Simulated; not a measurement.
# Br4Cd2Sb4, PBE: a self-consistent calculation at fixed positions

Program: an electronic-structure code (development build), plane waves with its own PAW datasets. The cell is a known structure type with other elements put in, then strained and with its atoms displaced. It was generated, and needn't be a real material.

## Input

Lengths are in Å, energies in eV and positions fractional. Keys for the starting density, mixing and convergence are left out.

```yaml
crystal:
  lattice:
    - [4.86475, 0.000856, 0.02105]
    - [2.43076, -9.186793, 0.002727]
    - [-0.032716, -0.006427, -7.674079]
  atoms:
    - { symbol: Br, position: [0.335056, 0.366631, 0.427043] }
    - { symbol: Br, position: [0.718856, 0.59894, 0.958111] }
    - { symbol: Br, position: [0.461045, 0.097002, 0.768888] }
    - { symbol: Br, position: [0.491962, 0.961987, 0.240714] }
    - { symbol: Cd, position: [0.105843, 0.77034, 0.609469] }
    - { symbol: Cd, position: [0.866493, 0.203704, 0.081031] }
    - { symbol: Sb, position: [0.085652, 0.838916, 0.998045] }
    - { symbol: Sb, position: [0.918808, 0.144066, 0.495244] }
    - { symbol: Sb, position: [0.30587, 0.350362, 0.982977] }
    - { symbol: Sb, position: [0.678499, 0.611926, 0.470122] }
kpoints:
  mp_grid: { grid: [4, 2, 3], shift: [0.0, 0.5, 0.0] }
magnetization:
  spin_polarized: false
scf:
  occupations: { method: fermi_dirac }
  lower_state_search: "off"
hamiltonian:
  pseudopotentials: { kind: paw }
  xc: pbe
basis:
  ecutwfc: 420
```

## Result

- Free energy: -53577.5338 eV per cell, -5357.7534 eV per atom (its zero depends on the PAW datasets)
- Energy extrapolated to zero smearing: -53577.3642 eV per cell
- Valence electrons: 128
- k-points at the start of the run: 12
- Spin: not polarised

Electrons near each atom are the smooth valence density's integral over a sphere (radii in Å: Br 1.40, Cd 1.40, Sb 1.40). The spheres may overlap, only waves up to 11 Å⁻¹ are summed, and the values aren't ionic charges.

| Atom | Electrons |
|---|---|
| Br 1 | 5.92 |
| Br 2 | 5.91 |
| Br 3 | 5.96 |
| Br 4 | 5.92 |
| Cd 5 | 18.60 |
| Cd 6 | 18.64 |
| Sb 7 | 12.76 |
| Sb 8 | 12.75 |
| Sb 9 | 12.88 |
| Sb 10 | 12.82 |

Long-wave Fourier components of the smooth valence density, as its integral over the cell times exp(-iG·r), in electrons:

| h k l | d, Å | Re | Im |
|---|---|---|---|
| 0 1 0 | 9.187 | 6.95 | -3.87 |
| 0 0 1 | 7.674 | 3.53 | 0.23 |
| 0 1 1 | 5.894 | -12.0 | -20.1 |
| 0 1 -1 | 5.885 | 19.0 | -18.9 |
| 1 0 0 | 4.703 | 22.3 | 0.57 |
| 1 1 0 | 4.702 | 26.0 | 4.35 |
| 0 2 0 | 4.594 | -32.3 | -8.21 |
| 1 0 -1 | 4.026 | -12.3 | -9.32 |
| 1 1 -1 | 4.024 | 12.2 | 6.29 |
| 1 1 1 | 3.995 | -14.3 | 6.55 |
| 1 0 1 | 3.994 | 13.8 | -1.35 |
| 0 2 1 | 3.944 | -6.23 | 16.2 |
| 0 2 -1 | 3.938 | -3.19 | 27.4 |
| 0 0 2 | 3.837 | 49.8 | -15.6 |

This state isn't known to be the ground state.
